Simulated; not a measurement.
# Bi3In2Rb2, PBE: a self-consistent calculation at fixed positions

Program: an electronic-structure code (development build), plane waves with its own PAW datasets. The cell is a known structure type with other elements put in, then strained and with its atoms displaced. It was generated, and needn't be a real material.

## Input

Lengths are in Å, energies in eV and positions fractional. Keys for the starting density, mixing and convergence are left out.

```yaml
crystal:
  lattice:
    - [3.614669, 5.84366, 0.284027]
    - [-3.406856, 5.723679, 0.153154]
    - [0.038972, -3.647013, 5.615279]
  atoms:
    - { symbol: Bi, position: [0.004297, 0.997388, 0.509604] }
    - { symbol: Bi, position: [0.500929, 0.990398, 0.492515] }
    - { symbol: Bi, position: [0.000453, 0.501292, 0.498809] }
    - { symbol: In, position: [0.231274, 0.231711, 0.700746] }
    - { symbol: In, position: [0.766548, 0.770449, 0.297181] }
    - { symbol: Rb, position: [0.00037, 0.985364, 0.996791] }
    - { symbol: Rb, position: [0.500177, 0.497417, 0.495463] }
kpoints:
  mp_grid: { grid: [3, 3, 3], shift: [0.0, 0.0, 0.0] }
magnetization:
  spin_polarized: false
scf:
  occupations: { method: fermi_dirac }
  lower_state_search: "off"
hamiltonian:
  pseudopotentials: { kind: paw }
  xc: pbe
basis:
  ecutwfc: 420
```

## Result

- Free energy: -54905.1287 eV per cell, -7843.5898 eV per atom (its zero depends on the PAW datasets)
- Energy extrapolated to zero smearing: -54905.0497 eV per cell
- Valence electrons: 89
- k-points at the start of the run: 14
- Spin: not polarised

Electrons near each atom are the smooth valence density's integral over a sphere (radii in Å: Bi 1.40, In 1.40, Rb 1.40). The spheres may overlap, only waves up to 11 Å⁻¹ are summed, and the values aren't ionic charges.

| Atom | Electrons |
|---|---|
| Bi 1 | 13.49 |
| Bi 2 | 13.52 |
| Bi 3 | 13.48 |
| In 4 | 12.41 |
| In 5 | 12.49 |
| Rb 6 | 7.52 |
| Rb 7 | 7.53 |

Long-wave Fourier components of the smooth valence density, as its integral over the cell times exp(-iG·r), in electrons:

| h k l | d, Å | Re | Im |
|---|---|---|---|
| 1 0 0 | 5.866 | 14.9 | -0.30 |
| 0 0 1 | 5.746 | -43.6 | -0.03 |
| 0 1 0 | 5.602 | 14.8 | 1.54 |
| 1 1 -1 | 5.355 | 13.5 | -0.18 |
| 1 1 0 | 4.965 | -18.9 | 0.05 |
| 0 1 -1 | 4.856 | -18.9 | -0.57 |
| 1 0 -1 | 4.816 | -18.7 | -1.20 |
| 1 0 1 | 3.638 | 16.8 | 1.62 |
| 1 -1 0 | 3.507 | 17.7 | -0.16 |
| 0 1 1 | 3.494 | 16.3 | 0.17 |
| 2 1 -1 | 3.421 | 17.3 | -0.15 |
| 1 1 -2 | 3.338 | 15.9 | 1.38 |
| 1 2 -1 | 3.327 | 16.8 | 0.80 |
| 1 1 1 | 3.060 | 15.7 | 1.69 |

This state isn't known to be the ground state.
